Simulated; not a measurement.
# Li4In4S8, a composed functional: a self-consistent calculation at fixed positions

Program: an electronic-structure code (development build), plane waves with its own PAW datasets. The cell is disordered. It was generated, and needn't be a real material.

## Input

Lengths are in Å, energies in eV and positions fractional. Keys for the starting density, mixing and convergence are left out.

```yaml
crystal:
  lattice:
    - [7.384598, -0.224749, -2.734646]
    - [-0.983259, 6.188381, -0.813897]
    - [-0.243576, -0.015427, 8.085572]
  atoms:
    - { symbol: Li, position: [0.406506, 0.229671, 0.63427] }
    - { symbol: Li, position: [0.628657, 0.994573, 0.089319] }
    - { symbol: Li, position: [0.542474, 0.825578, 0.715712] }
    - { symbol: Li, position: [0.253331, 0.547564, 0.405353] }
    - { symbol: In, position: [0.640646, 0.060135, 0.459683] }
    - { symbol: In, position: [0.398715, 0.547511, 0.93099] }
    - { symbol: In, position: [0.032063, 0.331583, 0.599109] }
    - { symbol: In, position: [0.912702, 0.779564, 0.985816] }
    - { symbol: S, position: [0.094669, 0.412396, 0.026532] }
    - { symbol: S, position: [0.308479, 0.862091, 0.154082] }
    - { symbol: S, position: [0.755036, 0.433109, 0.112049] }
    - { symbol: S, position: [0.99678, 0.182363, 0.23041] }
    - { symbol: S, position: [0.926472, 0.838055, 0.646407] }
    - { symbol: S, position: [0.267529, 0.043051, 0.866834] }
    - { symbol: S, position: [0.096474, 0.903859, 0.433582] }
    - { symbol: S, position: [0.481243, 0.377492, 0.257027] }
kpoints:
  mp_grid: { grid: [3, 3, 3], shift: [0.5, 0.0, 0.5] }
magnetization:
  spin_polarized: false
scf:
  occupations: { method: fermi_dirac }
  lower_state_search: "off"
hamiltonian:
  pseudopotentials: { kind: paw }
  xc: { exchange: rpbe, correlation: lda }
basis:
  ecutwfc: 420
```

## Result

- Free energy: -30858.4045 eV per cell, -1928.6503 eV per atom (its zero depends on the PAW datasets)
- Energy extrapolated to zero smearing: -30858.2495 eV per cell
- Valence electrons: 112
- k-points at the start of the run: 14
- Spin: not polarised

Electrons near each atom are the smooth valence density's integral over a sphere (radii in Å: Li 1.40, In 1.40, S 1.32). The spheres may overlap, only waves up to 11 Å⁻¹ are summed, and the values aren't ionic charges.

| Atom | Electrons |
|---|---|
| Li 1 | 2.45 |
| Li 2 | 2.49 |
| Li 3 | 2.41 |
| Li 4 | 2.47 |
| In 5 | 11.37 |
| In 6 | 11.36 |
| In 7 | 11.34 |
| In 8 | 11.31 |
| S 9 | 5.14 |
| S 10 | 5.16 |
| S 11 | 5.12 |
| S 12 | 5.17 |
| S 13 | 5.12 |
| S 14 | 5.11 |
| S 15 | 5.16 |
| S 16 | 5.11 |

Long-wave Fourier components of the smooth valence density, as the integral over the cell of the density times exp(-iG·r), in electrons:

| h k l | d, Å | Re | Im |
|---|---|---|---|
| 0 0 1 | 7.362 | 7.33 | -1.76 |
| 1 0 0 | 7.167 | 9.09 | -4.63 |
| 1 0 -1 | 6.617 | -8.07 | -10.8 |
| 0 1 0 | 6.152 | 2.21 | -2.17 |
| 0 1 -1 | 5.235 | -11.1 | 19.1 |
| 1 -1 0 | 5.185 | 2.69 | 8.41 |
| 1 -1 -1 | 4.521 | 17.2 | -16.3 |
| 1 1 -1 | 4.491 | 5.32 | 7.81 |
| 1 0 1 | 4.344 | 1.70 | -1.20 |
| 0 1 1 | 4.334 | -18.8 | 13.9 |
| 1 1 0 | 4.280 | -0.76 | 10.2 |
| 1 -1 1 | 4.005 | 8.61 | -1.64 |
| 1 0 -2 | 3.981 | -0.36 | 19.7 |
| 2 0 -1 | 3.888 | 2.29 | 18.8 |

This state isn't known to be the ground state.
